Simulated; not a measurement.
# Hg2O2CaAs2, B3LYP5: a self-consistent calculation at fixed positions

Program: an electronic-structure code (development build), plane waves with its own PAW datasets. The cell is a known structure type with other elements put in, at an estimated volume. It was generated, and needn't be a real material.

## Input

Lengths are in Å, energies in eV and positions fractional. Keys for the starting density, mixing and convergence are left out.

```yaml
crystal:
  lattice:
    - [2.80019, 4.85007, 0.0]
    - [-2.80019, 4.85007, 0.0]
    - [0.0, 0.0, 8.292455]
  atoms:
    - { symbol: Hg, position: [0.6667, 0.6666, 0.7] }
    - { symbol: Hg, position: [0.3333, 0.3334, 0.3] }
    - { symbol: O, position: [0.6667, 0.6666, 0.45] }
    - { symbol: O, position: [0.3333, 0.3334, 0.55] }
    - { symbol: Ca, position: [0.0, 0.0, 0.0] }
    - { symbol: As, position: [0.6667, 0.6666, 0.25] }
    - { symbol: As, position: [0.3333, 0.3334, 0.75] }
kpoints:
  mp_grid: { grid: [2, 2, 1], shift: [0, 0, 0] }
magnetization:
  spin_polarized: false
scf:
  occupations: { method: fermi_dirac, width: 0.0245 }
hamiltonian:
  pseudopotentials: { kind: paw }
  xc: b3lyp5
basis:
  ecutwfc: 420
```

## Result

The hybrid ran on the mesh above. Its free energy and density were then corrected to a 4×4×2 mesh, by adding the change that a BLYP run showed between the two meshes.

- Free energy: -40316.7937 eV per cell, -5759.5420 eV per atom (its zero depends on the PAW datasets)
- Valence electrons: 92
- k-points at the start of the run: 3
- Spin: not polarised

Electrons near each atom are the smooth valence density's integral over a sphere (radii in Å: Hg 1.40, O 0.95, Ca 1.40, As 1.40). The spheres may overlap, only waves up to 11 Å⁻¹ are summed, and the values aren't ionic charges.

| Atom | Electrons |
|---|---|
| Hg 1 | 18.52 |
| Hg 2 | 18.52 |
| O 3 | 5.82 |
| O 4 | 5.82 |
| Ca 5 | 8.15 |
| As 6 | 14.52 |
| As 7 | 14.52 |

Long-wave Fourier components of the smooth valence density, as its integral over the cell times exp(-iG·r), in electrons:

| h k l | d, Å | Re | Im |
|---|---|---|---|
| 0 0 1 | 8.293 | -13.8 | 0.00 |
| 0 1 0 | 4.850 | -27.2 | 0.00 |
| 1 0 0 | 4.850 | -27.2 | 0.00 |
| 1 1 0 | 4.850 | -27.2 | 0.00 |
| 0 1 1 | 4.187 | 14.3 | 0.00 |
| 0 1 -1 | 4.187 | 18.6 | 0.00 |
| 1 0 1 | 4.187 | 14.3 | 0.00 |
| 1 0 -1 | 4.187 | 18.6 | 0.00 |
| 1 1 1 | 4.187 | 18.6 | 0.00 |
| 1 1 -1 | 4.187 | 14.3 | 0.00 |
| 0 0 2 | 4.146 | -33.4 | 0.00 |
| 0 1 2 | 3.152 | 31.4 | 0.00 |
| 0 1 -2 | 3.152 | 14.4 | 0.00 |
| 1 0 2 | 3.152 | 31.3 | 0.00 |

This state isn't known to be the ground state.
